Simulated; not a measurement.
# Sr2F8Cu2, PBE: a self-consistent calculation at fixed positions

Program: an electronic-structure code (development build), plane waves with its own PAW datasets. The cell is disordered. It was generated, and needn't be a real material.

## Input

Lengths are in Å, energies in eV and positions fractional. Keys for the starting density, mixing and convergence are left out.

```yaml
crystal:
  lattice:
    - [5.355993, 0.236006, 0.425256]
    - [-0.645833, 5.791548, 0.130418]
    - [0.196769, 0.666365, 5.790067]
  atoms:
    - { symbol: Sr, position: [0.674444, 0.465223, 0.156415] }
    - { symbol: Sr, position: [0.70272, 0.854993, 0.577066] }
    - { symbol: F, position: [0.175513, 0.357572, 0.110404] }
    - { symbol: F, position: [0.869536, 0.351484, 0.561699] }
    - { symbol: F, position: [0.433171, 0.856565, 0.002628] }
    - { symbol: F, position: [0.327669, 0.788873, 0.306077] }
    - { symbol: F, position: [0.058769, 0.192421, 0.379174] }
    - { symbol: F, position: [0.704633, 0.028638, 0.044836] }
    - { symbol: F, position: [0.17605, 0.998551, 0.597696] }
    - { symbol: F, position: [0.370055, 0.085812, 0.336533] }
    - { symbol: Cu, position: [0.162593, 0.637148, 0.801051] }
    - { symbol: Cu, position: [0.385382, 0.225889, 0.798909] }
kpoints:
  mp_grid: { grid: [4, 3, 3], shift: [0.5, 0.5, 0.5] }
magnetization:
  spin_polarized: false
scf:
  occupations: { method: fermi_dirac }
  lower_state_search: "off"
hamiltonian:
  pseudopotentials: { kind: paw }
  xc: pbe
basis:
  ecutwfc: 420
```

## Result

- Free energy: -26792.9154 eV per cell, -2232.7429 eV per atom (its zero depends on the PAW datasets)
- Energy extrapolated to zero smearing: -26792.7684 eV per cell
- Valence electrons: 114
- k-points at the start of the run: 18
- Spin: not polarised

Electrons near each atom are the smooth valence density's integral over a sphere (radii in Å: Sr 1.40, F 0.96, Cu 1.40). The spheres may overlap, only waves up to 11 Å⁻¹ are summed, and the values aren't ionic charges.

| Atom | Electrons |
|---|---|
| Sr 1 | 7.93 |
| Sr 2 | 7.96 |
| F 3 | 6.61 |
| F 4 | 6.59 |
| F 5 | 6.64 |
| F 6 | 6.62 |
| F 7 | 6.62 |
| F 8 | 6.63 |
| F 9 | 6.67 |
| F 10 | 6.65 |
| Cu 11 | 18.07 |
| Cu 12 | 18.02 |

Long-wave Fourier components of the smooth valence density, as the integral over the cell of the density times exp(-iG·r), in electrons:

| h k l | d, Å | Re | Im |
|---|---|---|---|
| 0 1 0 | 5.759 | 7.27 | -9.25 |
| 0 0 1 | 5.734 | 4.40 | 14.2 |
| 1 0 0 | 5.323 | -8.35 | -28.7 |
| 0 1 1 | 4.384 | -11.7 | -3.23 |
| 1 0 1 | 4.175 | 1.03 | -2.35 |
| 1 -1 0 | 4.079 | -14.6 | -2.59 |
| 0 1 -1 | 3.804 | -6.37 | 7.93 |
| 1 1 0 | 3.759 | -14.1 | 1.59 |
| 1 0 -1 | 3.675 | -26.5 | -6.59 |
| 1 1 1 | 3.443 | -32.8 | 14.9 |
| 1 -1 -1 | 3.327 | -17.5 | 8.79 |
| 1 -1 1 | 3.320 | 4.05 | 1.18 |
| 1 1 -1 | 2.910 | 22.5 | 23.8 |
| 0 2 0 | 2.879 | -12.6 | -4.18 |

This state isn't known to be the ground state.
